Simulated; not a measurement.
# Sn2S2Ni3, PBE: a self-consistent calculation at fixed positions

Program: an electronic-structure code (development build), plane waves with its own PAW datasets. The cell is strained, with displaced atoms. It was generated, and needn't be a real material.

## Input

Lengths are in Å, energies in eV and positions fractional. Keys for the starting density, mixing and convergence are left out.

```yaml
crystal:
  lattice:
    - [5.465091, -0.127115, -0.014909]
    - [2.565354, 4.809922, 0.032253]
    - [2.627476, 1.576674, 4.66086]
  atoms:
    - { symbol: Sn, position: [0.497437, 0.503235, 0.495885] }
    - { symbol: S, position: [0.199785, 0.213028, 0.22617] }
    - { symbol: S, position: [0.784343, 0.77431, 0.799917] }
    - { symbol: Sn, position: [0.001291, 0.004342, 0.999691] }
    - { symbol: Ni, position: [0.999142, 0.512375, 0.496908] }
    - { symbol: Ni, position: [0.494901, 0.997538, 0.499008] }
    - { symbol: Ni, position: [0.510693, 0.494931, 0.001596] }
kpoints:
  mp_grid: { grid: [4, 4, 4], shift: [0.5, 0.5, 0.0] }
magnetization:
  spin_polarized: false
scf:
  occupations: { method: fermi_dirac }
  lower_state_search: "off"
hamiltonian:
  pseudopotentials: { kind: paw }
  xc: pbe
basis:
  ecutwfc: 420
```

## Result

- Free energy: -31374.0124 eV per cell, -4482.0018 eV per atom (its zero depends on the PAW datasets)
- Energy extrapolated to zero smearing: -31373.9463 eV per cell
- Valence electrons: 94
- k-points at the start of the run: 32
- Spin: not polarised

Electrons near each atom are the smooth valence density's integral over a sphere (radii in Å: Sn 1.40, S 1.32, Ni 1.38). The spheres may overlap, only waves up to 11 Å⁻¹ are summed, and the values aren't ionic charges.

| Atom | Electrons |
|---|---|
| Sn 1 | 12.16 |
| S 2 | 5.35 |
| S 3 | 5.39 |
| Sn 4 | 12.08 |
| Ni 5 | 17.66 |
| Ni 6 | 17.63 |
| Ni 7 | 17.75 |

Long-wave Fourier components of the smooth valence density, as its integral over the cell times exp(-iG·r), in electrons:

| h k l | d, Å | Re | Im |
|---|---|---|---|
| 0 0 1 | 4.655 | -13.9 | -0.98 |
| 1 0 0 | 4.633 | -13.6 | 0.49 |
| 0 1 0 | 4.581 | -14.1 | 0.96 |
| 1 1 1 | 4.403 | 41.7 | -1.31 |
| 0 1 1 | 4.014 | -2.17 | -1.47 |
| 1 0 1 | 3.969 | -1.88 | 1.95 |
| 1 1 0 | 3.879 | -1.98 | -1.13 |
| 1 0 -1 | 2.863 | 6.93 | 1.78 |
| 1 -1 0 | 2.862 | 6.92 | -2.17 |
| 0 1 -1 | 2.822 | 6.63 | -1.98 |
| 1 1 2 | 2.784 | 4.75 | -1.18 |
| 2 1 1 | 2.728 | 4.48 | -0.14 |
| 1 2 1 | 2.722 | 4.65 | 2.48 |
| 1 -1 -1 | 2.457 | 36.9 | -0.09 |

This state isn't known to be the ground state.
